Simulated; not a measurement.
# HoCu7, a composed functional: a self-consistent calculation at fixed positions

Program: an electronic-structure code (development build), plane waves with its own PAW datasets. The system is an isolated atom, molecule or cluster in a periodic box.

## Input

Lengths are in Å, energies in eV and positions fractional. Keys for the starting density, mixing and convergence are left out.

```yaml
crystal:
  lattice:
    - [13.525898, 0.0, 0.0]
    - [0.0, 14.387266, 0.0]
    - [0.0, 0.0, 13.505132]
  atoms:
    - { symbol: Ho, position: [0.499451351, 0.501154272, 0.52905527] }
    - { symbol: Cu, position: [0.353995672, 0.452588857, 0.397189676] }
    - { symbol: Cu, position: [0.444682105, 0.317907989, 0.562827799] }
    - { symbol: Cu, position: [0.553550983, 0.682092011, 0.496993927] }
    - { symbol: Cu, position: [0.644932804, 0.549454605, 0.661326766] }
    - { symbol: Cu, position: [0.569981368, 0.520679904, 0.338673234] }
    - { symbol: Cu, position: [0.661846719, 0.385771966, 0.504192545] }
    - { symbol: Cu, position: [0.338153281, 0.615267379, 0.555580807] }
kpoints:
  mp_grid: { grid: [1, 1, 1], shift: [0.0, 0.0, 0.0] }
magnetization:
  spin_polarized: false
scf:
  occupations: { method: gaussian, width: 0.044 }
hamiltonian:
  pseudopotentials: { kind: paw }
  xc: { exchange: r2scan, correlation: pbesol }
basis:
  ecutwfc: 500
```

## Result

- Free energy: -57771.1906 eV per cell, -7221.3988 eV per atom (its zero depends on the PAW datasets)
- Energy extrapolated to zero smearing: -57771.1309 eV per cell
- Valence electrons: 154
- k-points at the start of the run: 1
- Spin: not polarised

Electrons near each atom are the smooth valence density's integral over a sphere (radii in Å: Ho 1.40, Cu 1.40). The spheres may overlap, only waves up to 11 Å⁻¹ are summed, and the values aren't ionic charges.

| Atom | Electrons |
|---|---|
| Ho 1 | 18.89 |
| Cu 2 | 18.04 |
| Cu 3 | 18.06 |
| Cu 4 | 18.04 |
| Cu 5 | 18.07 |
| Cu 6 | 18.07 |
| Cu 7 | 18.03 |
| Cu 8 | 18.07 |

Long-wave Fourier components of the smooth valence density, as its integral over the cell times exp(-iG·r), in electrons:

| h k l | d, Å | Re | Im |
|---|---|---|---|
| 0 1 0 | 14.387 | -119 | 2.91 |
| 1 0 0 | 13.526 | -115 | 7.63 |
| 0 0 1 | 13.505 | -127 | 6.13 |
| 1 1 0 | 9.855 | 86.7 | -10.2 |
| 1 -1 0 | 9.855 | 87.3 | -5.03 |
| 0 1 1 | 9.847 | 91.2 | -0.97 |
| 0 1 -1 | 9.847 | 97.4 | -0.49 |
| 1 0 1 | 9.557 | 88.4 | -3.49 |
| 1 0 -1 | 9.557 | 103 | 0.82 |
| 1 1 1 | 7.961 | -64.8 | 1.39 |
| 1 1 -1 | 7.961 | -79.8 | 3.63 |
| 1 -1 1 | 7.961 | -56.7 | -4.13 |
| 1 -1 -1 | 7.961 | -76.4 | 3.60 |
| 0 2 0 | 7.194 | 47.0 | -5.35 |

This state isn't known to be the ground state.
